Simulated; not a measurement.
# LaO4H8, PBE: a self-consistent calculation at fixed positions

Program: an electronic-structure code (development build), plane waves with its own PAW datasets. The system is an isolated atom, molecule or cluster in a periodic box.

## Input

Lengths are in Å, energies in eV and positions fractional. Keys for the starting density, mixing and convergence are left out.

```yaml
crystal:
  lattice:
    - [17.129566, 0.0, 0.0]
    - [0.0, 16.600613, 0.0]
    - [0.0, 0.0, 17.226681]
  atoms:
    - { symbol: La, position: [0.469545461, 0.486807019, 0.514783943] }
    - { symbol: O, position: [0.438071866, 0.420239755, 0.37682016] }
    - { symbol: H, position: [0.398724705, 0.441867281, 0.336603647] }
    - { symbol: H, position: [0.461607745, 0.374657873, 0.352297149] }
    - { symbol: O, position: [0.620362184, 0.532597336, 0.519135368] }
    - { symbol: H, position: [0.643349898, 0.570381705, 0.482715958] }
    - { symbol: H, position: [0.661488002, 0.513541672, 0.551725556] }
    - { symbol: O, position: [0.445481178, 0.378788884, 0.625763115] }
    - { symbol: H, position: [0.39771194, 0.349298172, 0.636624643] }
    - { symbol: H, position: [0.482882897, 0.356870497, 0.663396353] }
    - { symbol: O, position: [0.379885031, 0.61515973, 0.53584126] }
    - { symbol: H, position: [0.338511998, 0.636633347, 0.504411158] }
    - { symbol: H, position: [0.37527477, 0.650701828, 0.582898172] }
kpoints:
  mp_grid: { grid: [1, 1, 1], shift: [0.0, 0.0, 0.0] }
magnetization:
  spin_polarized: true
scf:
  occupations: { method: fermi_dirac, width: 0.0235 }
hamiltonian:
  pseudopotentials: { kind: paw }
  xc: pbe
basis:
  ecutwfc: 420
```

## Result

- Free energy: -8644.7424 eV per cell, -664.9802 eV per atom (its zero depends on the PAW datasets)
- Energy extrapolated to zero smearing: -8644.7399 eV per cell
- Valence electrons: 43
- k-points at the start of the run: 1
- Spin: collinear
- Total spin moment of the cell: about 1.0 μB

Electrons near each atom are the smooth valence density's integral over a sphere (radii in Å: La 1.40, O 0.95, H 0.66). The spheres may overlap, only waves up to 11 Å⁻¹ are summed, and the values aren't ionic charges. The spin moments are the program's own, from other spheres that don't overlap.

| Atom | Electrons | Spin moment, μB |
|---|---|---|
| La 1 | 8.13 | 0.33 |
| O 2 | 5.93 | 0.00 |
| H 3 | 0.89 | 0.00 |
| H 4 | 1.07 | 0.00 |
| O 5 | 5.98 | 0.00 |
| H 6 | 1.03 | 0.00 |
| H 7 | 1.07 | 0.00 |
| O 8 | 5.96 | 0.00 |
| H 9 | 1.03 | 0.00 |
| H 10 | 1.01 | 0.00 |
| O 11 | 5.95 | 0.00 |
| H 12 | 1.06 | 0.00 |
| H 13 | 0.95 | 0.00 |

Long-wave Fourier components of the smooth valence density, as its integral over the cell times exp(-iG·r), in electrons:

| h k l | d, Å | Re | Im |
|---|---|---|---|
| 0 0 1 | 17.227 | -36.6 | 3.74 |
| 1 0 0 | 17.130 | -36.0 | -7.67 |
| 0 1 0 | 16.601 | -36.1 | -3.24 |
| 1 0 1 | 12.147 | 30.8 | 2.64 |
| 1 0 -1 | 12.147 | 29.9 | 8.56 |
| 0 1 1 | 11.954 | 31.2 | -1.77 |
| 0 1 -1 | 11.954 | 31.2 | 2.59 |
| 1 1 0 | 11.921 | 29.4 | 9.50 |
| 1 -1 0 | 11.921 | 31.2 | 0.40 |
| 1 1 1 | 9.803 | -26.1 | -3.19 |
| 1 1 -1 | 9.803 | -25.9 | -7.34 |
| 1 -1 1 | 9.803 | -25.4 | -0.26 |
| 1 -1 -1 | 9.803 | -26.4 | -2.70 |
| 0 0 2 | 8.613 | 22.0 | -6.78 |

This state isn't known to be the ground state.
